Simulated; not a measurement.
# Ag4Zr4Rb10Cl10, PBE: a self-consistent calculation at fixed positions

Program: an electronic-structure code (development build), plane waves with its own PAW datasets. The cell is a stack of two films. It was generated, and needn't be a real material.

## Input

Lengths are in Å, energies in eV and positions fractional. Keys for the starting density, mixing and convergence are left out.

```yaml
crystal:
  lattice:
    - [6.139793, 0.021291, 0.040879]
    - [-0.013002, -3.668221, 0.173026]
    - [0.246211, -1.706516, 36.687257]
  atoms:
    - { symbol: Ag, position: [0.605469, 0.69841, 0.066762] }
    - { symbol: Ag, position: [0.58663, 0.713214, 0.15769] }
    - { symbol: Ag, position: [0.37438, 0.210539, 0.023021] }
    - { symbol: Ag, position: [0.379474, 0.224246, 0.111101] }
    - { symbol: Zr, position: [0.139531, 0.703059, 0.067474] }
    - { symbol: Zr, position: [0.141018, 0.718781, 0.154285] }
    - { symbol: Zr, position: [0.851276, 0.182324, 0.021977] }
    - { symbol: Zr, position: [0.828878, 0.203111, 0.113959] }
    - { symbol: Rb, position: [0.495605, 0.793008, 0.233135] }
    - { symbol: Rb, position: [0.987087, 0.785302, 0.310415] }
    - { symbol: Rb, position: [0.501831, 0.796732, 0.392378] }
    - { symbol: Rb, position: [0.995849, 0.774751, 0.471728] }
    - { symbol: Rb, position: [0.486807, 0.785899, 0.549298] }
    - { symbol: Rb, position: [0.994718, 0.797865, 0.63058] }
    - { symbol: Rb, position: [0.49196, 0.767764, 0.709517] }
    - { symbol: Rb, position: [0.99196, 0.780304, 0.789905] }
    - { symbol: Rb, position: [0.491996, 0.790231, 0.866947] }
    - { symbol: Rb, position: [0.97757, 0.773001, 0.950681] }
    - { symbol: Cl, position: [0.990155, 0.274515, 0.233062] }
    - { symbol: Cl, position: [0.491774, 0.288138, 0.313619] }
    - { symbol: Cl, position: [0.998651, 0.27718, 0.392809] }
    - { symbol: Cl, position: [0.487633, 0.279707, 0.470865] }
    - { symbol: Cl, position: [0.99855, 0.268356, 0.548851] }
    - { symbol: Cl, position: [0.484772, 0.255657, 0.629029] }
    - { symbol: Cl, position: [0.993489, 0.29197, 0.709693] }
    - { symbol: Cl, position: [0.489359, 0.283525, 0.789193] }
    - { symbol: Cl, position: [0.992909, 0.270003, 0.869331] }
    - { symbol: Cl, position: [0.48034, 0.285675, 0.949819] }
kpoints:
  mp_grid: { grid: [3, 5, 1], shift: [0.0, 0.0, 0.0] }
magnetization:
  spin_polarized: false
scf:
  occupations: { method: fermi_dirac }
  lower_state_search: "off"
hamiltonian:
  pseudopotentials: { kind: paw }
  xc: pbe
basis:
  ecutwfc: 420
```

## Result

- Free energy: -90597.3971 eV per cell, -3235.6213 eV per atom (its zero depends on the PAW datasets)
- Energy extrapolated to zero smearing: -90597.2617 eV per cell
- Valence electrons: 284
- k-points at the start of the run: 8
- Spin: not polarised

Electrons near each atom are the smooth valence density's integral over a sphere (radii in Å: Ag 1.40, Zr 1.40, Rb 1.40, Cl 1.28). The spheres may overlap, only waves up to 11 Å⁻¹ are summed, and the values aren't ionic charges.

| Atom | Electrons |
|---|---|
| Ag 1 | 18.32 |
| Ag 2 | 18.21 |
| Ag 3 | 18.13 |
| Ag 4 | 18.37 |
| Zr 5 | 10.10 |
| Zr 6 | 10.00 |
| Zr 7 | 10.02 |
| Zr 8 | 10.10 |
| Rb 9 | 7.48 |
| Rb 10 | 7.45 |
| Rb 11 | 7.45 |
| Rb 12 | 7.45 |
| Rb 13 | 7.45 |
| Rb 14 | 7.44 |
| Rb 15 | 7.45 |
| Rb 16 | 7.44 |
| Rb 17 | 7.45 |
| Rb 18 | 7.48 |
| Cl 19 | 6.18 |
| Cl 20 | 6.20 |
| Cl 21 | 6.20 |
| Cl 22 | 6.21 |
| Cl 23 | 6.21 |
| Cl 24 | 6.20 |
| Cl 25 | 6.20 |
| Cl 26 | 6.21 |
| Cl 27 | 6.20 |
| Cl 28 | 6.18 |

Long-wave Fourier components of the smooth valence density, as its integral over the cell times exp(-iG·r), in electrons:

| h k l | d, Å | Re | Im |
|---|---|---|---|
| 0 0 1 | 36.563 | 66.7 | -42.2 |
| 0 0 2 | 18.282 | 30.1 | -61.2 |
| 0 0 3 | 12.188 | -6.03 | -52.1 |
| 0 0 4 | 9.141 | -19.3 | -26.4 |
| 0 0 5 | 7.313 | -14.2 | -5.75 |
| 1 0 0 | 6.139 | -29.3 | -3.71 |
| 0 0 6 | 6.094 | 1.20 | 1.06 |
| 1 0 1 | 6.068 | -21.5 | 13.9 |
| 1 0 -1 | 6.041 | -23.3 | -18.6 |
| 1 0 2 | 5.844 | -9.33 | 17.8 |
| 1 0 -2 | 5.796 | -5.51 | -26.6 |
| 1 0 3 | 5.514 | 3.05 | 14.7 |
| 1 0 -3 | 5.453 | 7.51 | -19.7 |
| 0 0 7 | 5.223 | 8.47 | -4.98 |

This state isn't known to be the ground state.
